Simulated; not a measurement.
# I2, PBE: a self-consistent calculation at fixed positions

Program: an electronic-structure code (development build), plane waves with its own PAW datasets. The cell is a crystal's, with a point defect. It was generated, and needn't be a real material.

## Input

Lengths are in Å, energies in eV and positions fractional. Keys for the starting density, mixing and convergence are left out.

```yaml
crystal:
  lattice:
    - [4.019518, -0.058319, -0.009386]
    - [-2.060265, 3.683099, 0.112871]
    - [-0.015388, 0.204785, 6.777969]
  atoms:
    - { symbol: I, position: [0.320799, 0.646961, 0.270204] }
    - { symbol: I, position: [0.686954, 0.358515, 0.73646] }
kpoints:
  mp_grid: { grid: [5, 5, 3], shift: [0.5, 0.0, 0.0] }
magnetization:
  spin_polarized: false
scf:
  occupations: { method: fermi_dirac, width: 0.1449 }
  lower_state_search: "off"
hamiltonian:
  pseudopotentials: { kind: paw }
  xc: pbe
basis:
  ecutwfc: 420
```

## Result

- Free energy: -15024.6575 eV per cell, -7512.3287 eV per atom (its zero depends on the PAW datasets)
- Energy extrapolated to zero smearing: -15024.4751 eV per cell
- Valence electrons: 34
- k-points at the start of the run: 38
- Spin: not polarised

Electrons near each atom are the smooth valence density's integral over a sphere (radii in Å: I 1.40). The spheres may overlap, only waves up to 11 Å⁻¹ are summed, and the values aren't ionic charges.

| Atom | Electrons |
|---|---|
| I 1 | 14.85 |
| I 2 | 14.85 |

Long-wave Fourier components of the smooth valence density, as its integral over the cell times exp(-iG·r), in electrons:

| h k l | d, Å | Re | Im |
|---|---|---|---|
| 0 0 1 | 6.769 | -3.19 | 0.07 |
| 0 1 0 | 3.648 | -14.3 | 0.25 |
| 1 -1 0 | 3.562 | -10.7 | 0.08 |
| 1 0 0 | 3.479 | -9.20 | 0.22 |
| 0 0 2 | 3.385 | -21.6 | 0.90 |
| 0 1 1 | 3.294 | 18.3 | -0.70 |
| 1 -1 -1 | 3.195 | -17.5 | -0.24 |
| 0 1 -1 | 3.134 | -14.9 | -0.06 |
| 1 0 1 | 3.127 | -17.9 | 0.81 |
| 1 -1 1 | 3.111 | 19.2 | -0.54 |
| 1 0 -1 | 3.062 | 19.5 | -0.07 |
| 0 1 2 | 2.558 | 7.51 | -0.44 |
| 1 -1 -2 | 2.494 | 10.8 | 0.38 |
| 1 0 2 | 2.457 | 9.78 | -0.65 |

This state isn't known to be the ground state.
